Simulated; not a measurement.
# H2Fe2O4, HSE06: a self-consistent calculation at fixed positions

Program: an electronic-structure code (development build), plane waves with its own PAW datasets. The cell matches entry 1538421 of the Crystallography Open Database, at 1.008 times its volume per atom.

## Input

Lengths are in Å, energies in eV and positions fractional. Keys for the starting density, mixing and convergence are left out.

```yaml
crystal:
  lattice:
    - [1.53385162, 6.27074632, 0.0]
    - [1.53385162, -6.27074632, 0.0]
    - [0.0, 0.0, -3.87974233]
  atoms:
    - { symbol: H, position: [0.0, 0.0, 0.0] }
    - { symbol: H, position: [0.0, 0.0, 0.5] }
    - { symbol: Fe, position: [0.325, 0.675, 0.75] }
    - { symbol: Fe, position: [0.675, 0.325, 0.25] }
    - { symbol: O, position: [0.706, 0.294, 0.75] }
    - { symbol: O, position: [0.294, 0.706, 0.25] }
    - { symbol: O, position: [0.925, 0.075, 0.75] }
    - { symbol: O, position: [0.075, 0.925, 0.25] }
kpoints:
  mp_grid: { grid: [4, 4, 3], shift: [0, 0, 0] }
magnetization:
  spin_polarized: false
scf:
  occupations: { method: fermi_dirac }
hamiltonian:
  pseudopotentials: { kind: paw }
  xc: hse06
basis:
  ecutwfc: 420
```

## Result

The hybrid ran on the mesh above. Its free energy and density were then corrected to a 6×6×5 mesh, by adding the change that a PBE run showed between the two meshes.

- Free energy: -11253.4677 eV per cell, -1406.6835 eV per atom (its zero depends on the PAW datasets)
- Valence electrons: 58
- k-points at the start of the run: 14
- Spin: not polarised

Electrons near each atom are the smooth valence density's integral over a sphere (radii in Å: H 0.66, Fe 1.40, O 0.95). The spheres may overlap, only waves up to 11 Å⁻¹ are summed, and the values aren't ionic charges.

| Atom | Electrons |
|---|---|
| H 1 | 0.59 |
| H 2 | 0.59 |
| Fe 3 | 15.96 |
| Fe 4 | 15.96 |
| O 5 | 5.65 |
| O 6 | 5.65 |
| O 7 | 5.71 |
| O 8 | 5.71 |

Long-wave Fourier components of the smooth valence density, as its integral over the cell times exp(-iG·r), in electrons:

| h k l | d, Å | Re | Im |
|---|---|---|---|
| 1 -1 0 | 6.271 | -18.4 | 0.00 |
| 1 -1 1 | 3.299 | -21.8 | 0.00 |
| 1 -1 -1 | 3.299 | 21.8 | 0.00 |
| 2 -2 0 | 3.135 | -4.84 | 0.00 |
| 0 1 0 | 2.980 | -3.66 | 0.00 |
| 1 0 0 | 2.980 | -3.66 | 0.00 |
| 1 -2 0 | 2.473 | 27.3 | 0.00 |
| 2 -1 0 | 2.473 | 27.3 | 0.00 |
| 2 -2 1 | 2.439 | 4.80 | 0.00 |
| 2 -2 -1 | 2.439 | -4.80 | 0.00 |
| 0 1 1 | 2.363 | -6.85 | 0.00 |
| 0 1 -1 | 2.363 | 6.85 | 0.00 |
| 1 0 1 | 2.363 | 6.85 | 0.00 |
| 1 0 -1 | 2.363 | -6.85 | 0.00 |

This state isn't known to be the ground state.
